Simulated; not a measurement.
# InLa2Ag, PBE: a self-consistent calculation at fixed positions

Program: an electronic-structure code (development build), plane waves with its own PAW datasets. The cell is a known structure type with other elements put in, then strained and with its atoms displaced. It was generated, and needn't be a real material.

## Input

Lengths are in Å, energies in eV and positions fractional. Keys for the starting density, mixing and convergence are left out.

```yaml
crystal:
  lattice:
    - [-0.060725, 3.890621, 3.825053]
    - [3.926628, -0.082695, 3.847023]
    - [3.840289, 3.826252, 0.003645]
  atoms:
    - { symbol: In, position: [0.99686, 0.00097, 0.993514] }
    - { symbol: La, position: [0.251359, 0.249834, 0.246072] }
    - { symbol: Ag, position: [0.74543, 0.743259, 0.738533] }
    - { symbol: La, position: [0.501795, 0.505233, 0.494874] }
kpoints:
  mp_grid: { grid: [4, 4, 4], shift: [0.5, 0.0, 0.0] }
magnetization:
  spin_polarized: false
scf:
  occupations: { method: fermi_dirac, width: 0.0727 }
  lower_state_search: "off"
hamiltonian:
  pseudopotentials: { kind: paw }
  xc: pbe
basis:
  ecutwfc: 420
```

## Result

- Free energy: -25688.9666 eV per cell, -6422.2416 eV per atom (its zero depends on the PAW datasets)
- Energy extrapolated to zero smearing: -25688.9070 eV per cell
- Valence electrons: 54
- k-points at the start of the run: 32
- Spin: not polarised

Electrons near each atom are the smooth valence density's integral over a sphere (radii in Å: In 1.40, La 1.40, Ag 1.40). The spheres may overlap, only waves up to 11 Å⁻¹ are summed, and the values aren't ionic charges.

| Atom | Electrons |
|---|---|
| In 1 | 11.42 |
| La 2 | 8.33 |
| Ag 3 | 17.94 |
| La 4 | 8.28 |

Long-wave Fourier components of the smooth valence density, as its integral over the cell times exp(-iG·r), in electrons:

| h k l | d, Å | Re | Im |
|---|---|---|---|
| 0 1 0 | 4.555 | 2.64 | 9.16 |
| 1 0 0 | 4.521 | 2.79 | 9.28 |
| 1 1 1 | 4.429 | 5.45 | -8.24 |
| 0 0 1 | 4.424 | 2.38 | 9.19 |
| 0 1 1 | 3.912 | -5.49 | -1.53 |
| 1 0 1 | 3.898 | -5.52 | -0.90 |
| 1 1 0 | 3.834 | -5.53 | -1.13 |
| 1 -1 0 | 2.814 | 26.1 | 0.06 |
| 1 2 1 | 2.747 | 25.2 | 2.42 |
| 0 1 -1 | 2.740 | 25.3 | -0.97 |
| 1 0 -1 | 2.729 | 25.2 | -0.91 |
| 2 1 1 | 2.727 | 25.0 | 2.46 |
| 1 1 2 | 2.711 | 24.7 | 3.34 |
| 0 2 1 | 2.384 | 4.98 | -7.44 |

This state isn't known to be the ground state.
